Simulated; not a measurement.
# AgMn3N, a composed functional: a self-consistent calculation at fixed positions

Program: an electronic-structure code (development build), plane waves with its own PAW datasets. The cell is a known structure type with other elements put in, then strained and with its atoms displaced. It was generated, and needn't be a real material.

## Input

Lengths are in Å, energies in eV and positions fractional. Keys for the starting density, mixing and convergence are left out.

```yaml
crystal:
  lattice:
    - [4.032494, 0.041623, 0.079261]
    - [0.041623, 4.13976, -0.066793]
    - [0.079261, -0.066793, 4.090916]
  atoms:
    - { symbol: Ag, position: [0.027539, 0.996542, 0.002704], spin: 0.0 }
    - { symbol: Mn, position: [0.018995, 0.48166, 0.495863], spin: 4.5 }
    - { symbol: Mn, position: [0.487808, 0.028864, 0.489067], spin: -4.5 }
    - { symbol: Mn, position: [0.496495, 0.501854, 0.012816], spin: 4.5 }
    - { symbol: "N", position: [0.4942, 0.489111, 0.481492], spin: 0.0 }
kpoints:
  mp_grid: { grid: [5, 4, 5], shift: [0, 0, 0] }
magnetization:
  spin_polarized: true
scf:
  occupations: { method: fermi_dirac, width: 0.0147 }
hamiltonian:
  pseudopotentials: { kind: paw }
  xc: { exchange: pbesol, correlation: pbesol, exx: { coeff: 0.068 } }
basis:
  ecutwfc: 420
```

## Result

- Free energy: -19519.4166 eV per cell, -3903.8833 eV per atom (its zero depends on the PAW datasets)
- Energy extrapolated to zero smearing: -19519.4166 eV per cell
- Valence electrons: 69
- k-points at the start of the run: 51
- Spin: collinear
- Total spin moment of the cell: about 3.5 μB

Electrons near each atom are the smooth valence density's integral over a sphere (radii in Å: Ag 1.40, Mn 1.40, N 1.02). The spheres may overlap, only waves up to 11 Å⁻¹ are summed, and the values aren't ionic charges. The spin moments are the program's own, from other spheres that don't overlap.

| Atom | Electrons | Spin moment, μB |
|---|---|---|
| Ag 1 | 18.19 | 0.00 |
| Mn 2 | 14.59 | 3.06 |
| Mn 3 | 14.53 | -3.14 |
| Mn 4 | 14.54 | 3.10 |
| N 5 | 5.06 | -0.02 |

Long-wave Fourier components of the smooth valence density, as its integral over the cell times exp(-iG·r), in electrons:

| h k l | d, Å | Re | Im |
|---|---|---|---|
| 0 1 0 | 4.137 | -1.13 | -3.41 |
| 0 0 1 | 4.087 | -0.95 | -2.85 |
| 1 0 0 | 4.029 | -1.24 | -5.37 |
| 0 1 -1 | 2.957 | 5.84 | 3.08 |
| 1 0 1 | 2.928 | 5.15 | 1.23 |
| 1 1 0 | 2.918 | 5.36 | -0.28 |
| 0 1 1 | 2.861 | 5.30 | 4.17 |
| 1 -1 0 | 2.856 | 5.72 | -2.35 |
| 1 0 -1 | 2.814 | 5.25 | -1.62 |
| 1 -1 1 | 2.399 | 33.2 | -1.82 |
| 1 1 1 | 2.381 | 33.8 | -3.08 |
| 1 1 -1 | 2.369 | 33.5 | -2.32 |
| 1 -1 -1 | 2.287 | 32.1 | -0.97 |
| 0 2 0 | 2.069 | 33.4 | -0.50 |

This state isn't known to be the ground state.
